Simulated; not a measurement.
# Dy2Lu2Zn2Te6, r2SCAN: a self-consistent calculation at fixed positions

Program: an electronic-structure code (development build), plane waves with its own PAW datasets. The cell is a known structure type with other elements put in, at an estimated volume. It was generated, and needn't be a real material.

## Input

Lengths are in Å, energies in eV and positions fractional. Keys for the starting density, mixing and convergence are left out.

```yaml
crystal:
  lattice:
    - [4.250485, 0.0, 0.0]
    - [2.125242, -7.071899, 0.0]
    - [0.0, 0.0, -11.005506]
  atoms:
    - { symbol: Dy, position: [0.75518, 0.48964, 0.75] }
    - { symbol: Dy, position: [0.24482, 0.51036, 0.25] }
    - { symbol: Lu, position: [0.0, 0.0, 0.0] }
    - { symbol: Lu, position: [0.0, 0.0, 0.5] }
    - { symbol: Zn, position: [0.47008, 0.05984, 0.75] }
    - { symbol: Zn, position: [0.52992, 0.94016, 0.25] }
    - { symbol: Te, position: [0.08013, 0.83974, 0.75] }
    - { symbol: Te, position: [0.91987, 0.16026, 0.25] }
    - { symbol: Te, position: [0.35886, 0.28228, 0.93912] }
    - { symbol: Te, position: [0.64114, 0.71772, 0.43912] }
    - { symbol: Te, position: [0.64114, 0.71772, 0.06088] }
    - { symbol: Te, position: [0.35886, 0.28228, 0.56088] }
kpoints:
  mp_grid: { grid: [5, 3, 2], shift: [0.0, 0.0, 0.0] }
magnetization:
  spin_polarized: false
scf:
  occupations: { method: cold, width: 0.0313 }
hamiltonian:
  pseudopotentials: { kind: paw }
  xc: r2scan
basis:
  ecutwfc: 500
```

## Result

- Free energy: -99346.8244 eV per cell, -8278.9020 eV per atom (its zero depends on the PAW datasets)
- Energy extrapolated to zero smearing: -99346.8175 eV per cell
- Valence electrons: 210
- k-points at the start of the run: 16 (the crystal's symmetry wasn't imposed)
- Spin: not polarised

Electrons near each atom are the smooth valence density's integral over a sphere (radii in Å: Dy 1.40, Lu 1.40, Zn 1.40, Te 1.40). The spheres may overlap, only waves up to 11 Å⁻¹ are summed, and the values aren't ionic charges.

| Atom | Electrons |
|---|---|
| Dy 1 | 17.81 |
| Dy 2 | 17.81 |
| Lu 3 | 22.88 |
| Lu 4 | 22.88 |
| Zn 5 | 11.38 |
| Zn 6 | 11.38 |
| Te 7 | 14.33 |
| Te 8 | 14.33 |
| Te 9 | 14.27 |
| Te 10 | 14.27 |
| Te 11 | 14.27 |
| Te 12 | 14.27 |

Long-wave Fourier components of the smooth valence density, as its integral over the cell times exp(-iG·r), in electrons:

| h k l | d, Å | Re | Im |
|---|---|---|---|
| 0 1 0 | 7.072 | 34.3 | 0.00 |
| 0 1 1 | 5.949 | 7.08 | 0.00 |
| 0 1 -1 | 5.949 | -7.08 | 0.00 |
| 0 0 2 | 5.503 | 0.66 | 0.00 |
| 0 1 2 | 4.343 | 33.2 | 0.00 |
| 0 1 -2 | 4.343 | 33.2 | 0.00 |
| 1 0 0 | 4.071 | 12.6 | 0.00 |
| 1 1 0 | 4.071 | 12.5 | 0.00 |
| 1 0 1 | 3.818 | -1.62 | 0.00 |
| 1 0 -1 | 3.818 | 1.62 | 0.00 |
| 1 1 1 | 3.818 | 1.60 | 0.00 |
| 1 1 -1 | 3.818 | -1.60 | 0.00 |
| 0 2 0 | 3.536 | 29.8 | 0.00 |
| 0 2 1 | 3.366 | -16.2 | 0.00 |

This state isn't known to be the ground state.
